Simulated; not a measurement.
# Si3Pt9Li3, PBE: a self-consistent calculation at fixed positions

Program: an electronic-structure code (development build), plane waves with its own PAW datasets. The cell is a known structure type with other elements put in, then strained and with its atoms displaced. It was generated, and needn't be a real material.

## Input

Lengths are in Å, energies in eV and positions fractional. Keys for the starting density, mixing and convergence are left out.

```yaml
crystal:
  lattice:
    - [4.406017, 8.570706, 0.136366]
    - [-4.639236, 8.705356, -0.063382]
    - [0.059864, 0.012629, 2.835756]
  atoms:
    - { symbol: Si, position: [0.003316, 0.998762, 0.497592] }
    - { symbol: Si, position: [0.336314, 0.324433, 0.983087] }
    - { symbol: Si, position: [0.668266, 0.674712, 0.989434] }
    - { symbol: Pt, position: [0.51195, 0.320471, 0.507591] }
    - { symbol: Pt, position: [0.316717, 0.167262, 0.501983] }
    - { symbol: Pt, position: [0.154471, 0.522173, 0.511972] }
    - { symbol: Pt, position: [0.83357, 0.683046, 0.489097] }
    - { symbol: Pt, position: [0.474283, 0.842017, 0.490273] }
    - { symbol: Pt, position: [0.680828, 0.481863, 0.477064] }
    - { symbol: Li, position: [0.329416, 0.668706, 0.988657] }
    - { symbol: Li, position: [0.67371, 0.996617, 0.000675] }
    - { symbol: Li, position: [0.002557, 0.326528, 0.011936] }
    - { symbol: Pt, position: [0.819057, 0.185536, 0.010486] }
    - { symbol: Pt, position: [0.175085, 0.005897, 0.983977] }
    - { symbol: Pt, position: [0.00059, 0.821518, 0.990905] }
kpoints:
  mp_grid: { grid: [3, 3, 6], shift: [0.0, 0.5, 0.5] }
magnetization:
  spin_polarized: false
scf:
  occupations: { method: fermi_dirac }
  lower_state_search: "off"
hamiltonian:
  pseudopotentials: { kind: paw }
  xc: pbe
basis:
  ecutwfc: 420
```

## Result

- Free energy: -115234.1081 eV per cell, -7682.2739 eV per atom (its zero depends on the PAW datasets)
- Energy extrapolated to zero smearing: -115234.0462 eV per cell
- Valence electrons: 183
- k-points at the start of the run: 27
- Spin: not polarised

Electrons near each atom are the smooth valence density's integral over a sphere (radii in Å: Si 1.40, Pt 1.40, Li 1.40). The spheres may overlap, only waves up to 11 Å⁻¹ are summed, and the values aren't ionic charges.

| Atom | Electrons |
|---|---|
| Si 1 | 5.48 |
| Si 2 | 5.74 |
| Si 3 | 5.63 |
| Pt 4 | 17.37 |
| Pt 5 | 17.38 |
| Pt 6 | 17.39 |
| Pt 7 | 17.43 |
| Pt 8 | 17.46 |
| Pt 9 | 17.20 |
| Li 10 | 2.64 |
| Li 11 | 2.68 |
| Li 12 | 2.73 |
| Pt 13 | 17.40 |
| Pt 14 | 17.40 |
| Pt 15 | 17.29 |

Long-wave Fourier components of the smooth valence density, as its integral over the cell times exp(-iG·r), in electrons:

| h k l | d, Å | Re | Im |
|---|---|---|---|
| 1 1 0 | 8.635 | 0.43 | -0.59 |
| 0 1 0 | 8.102 | 1.27 | -0.83 |
| 1 0 0 | 7.914 | 2.27 | -0.69 |
| 1 2 0 | 4.920 | 14.0 | -38.5 |
| 2 1 0 | 4.793 | 14.6 | 37.4 |
| 1 -1 0 | 4.518 | 14.5 | -37.5 |
| 2 2 0 | 4.317 | -7.49 | -1.74 |
| 0 2 0 | 4.051 | -8.49 | 0.30 |
| 2 0 0 | 3.957 | -6.47 | 0.34 |
| 2 3 0 | 3.258 | 1.98 | -0.79 |
| 3 2 0 | 3.196 | 6.27 | 1.54 |
| 1 3 0 | 3.167 | 4.37 | -1.75 |
| 3 1 0 | 3.078 | 5.68 | 3.16 |
| 1 -2 0 | 2.982 | 5.20 | 0.16 |

This state isn't known to be the ground state.
